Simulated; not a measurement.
# Pr2O2, LDA: a self-consistent calculation at fixed positions

Program: an electronic-structure code (development build), plane waves with its own PAW datasets. The cell is a known structure type with other elements put in, at an estimated volume. It was generated, and needn't be a real material.

## Input

Lengths are in Å, energies in eV and positions fractional. Keys for the starting density, mixing and convergence are left out.

```yaml
crystal:
  lattice:
    - [2.494599, 4.989198, 2.494599]
    - [2.494599, 0.0, 2.494599]
    - [-2.494599, 0.0, 2.494599]
  atoms:
    - { symbol: Pr, position: [0.0, 0.0, 0.0], spin: 2.0 }
    - { symbol: Pr, position: [0.5, 0.0, 0.5], spin: 2.0 }
    - { symbol: O, position: [0.0, 0.5, 0.5] }
    - { symbol: O, position: [0.5, 0.5, 0.0] }
kpoints:
  mp_grid: { grid: [4, 6, 5], shift: [0.5, 0.5, 0.0] }
magnetization:
  spin_polarized: true
scf:
  occupations: { method: fermi_dirac }
hamiltonian:
  pseudopotentials: { kind: paw }
  xc: lda
basis:
  ecutwfc: 420
```

## Result

- Free energy: -14621.7773 eV per cell, -3655.4443 eV per atom (its zero depends on the PAW datasets)
- Energy extrapolated to zero smearing: -14621.5327 eV per cell
- Valence electrons: 38
- k-points at the start of the run: 36
- Spin: collinear
- Total spin moment of the cell: about 4.3 μB

Electrons near each atom are the smooth valence density's integral over a sphere (radii in Å: Pr 1.40, O 0.95). The spheres may overlap, only waves up to 11 Å⁻¹ are summed, and the values aren't ionic charges. The spin moments are the program's own, from other spheres that don't overlap.

| Atom | Electrons | Spin moment, μB |
|---|---|---|
| Pr 1 | 10.62 | 1.92 |
| Pr 2 | 10.62 | 1.92 |
| O 3 | 5.63 | -0.04 |
| O 4 | 5.63 | -0.04 |

Long-wave Fourier components of the smooth valence density, as its integral over the cell times exp(-iG·r), in electrons:

| h k l | d, Å | Re | Im |
|---|---|---|---|
| 0 1 0 | 2.881 | 1.98 | 0.00 |
| 1 0 1 | 2.881 | 1.98 | 0.00 |
| 1 0 -1 | 2.881 | 1.98 | 0.00 |
| 2 1 0 | 2.881 | 1.98 | 0.00 |
| 1 1 1 | 2.495 | 16.1 | 0.00 |
| 1 1 -1 | 2.495 | 16.1 | 0.00 |
| 2 0 0 | 2.495 | 16.1 | 0.00 |
| 0 0 2 | 1.764 | 7.94 | 0.00 |
| 1 -1 1 | 1.764 | 7.94 | 0.00 |
| 1 -1 -1 | 1.764 | 7.94 | 0.00 |
| 2 2 0 | 1.764 | 7.94 | 0.00 |
| 3 1 1 | 1.764 | 7.94 | 0.00 |
| 3 1 -1 | 1.764 | 7.94 | 0.00 |
| 0 1 2 | 1.504 | -2.37 | 0.00 |

This state isn't known to be the ground state. An open f shell has many self-consistent states, and a run often ends in a higher one.
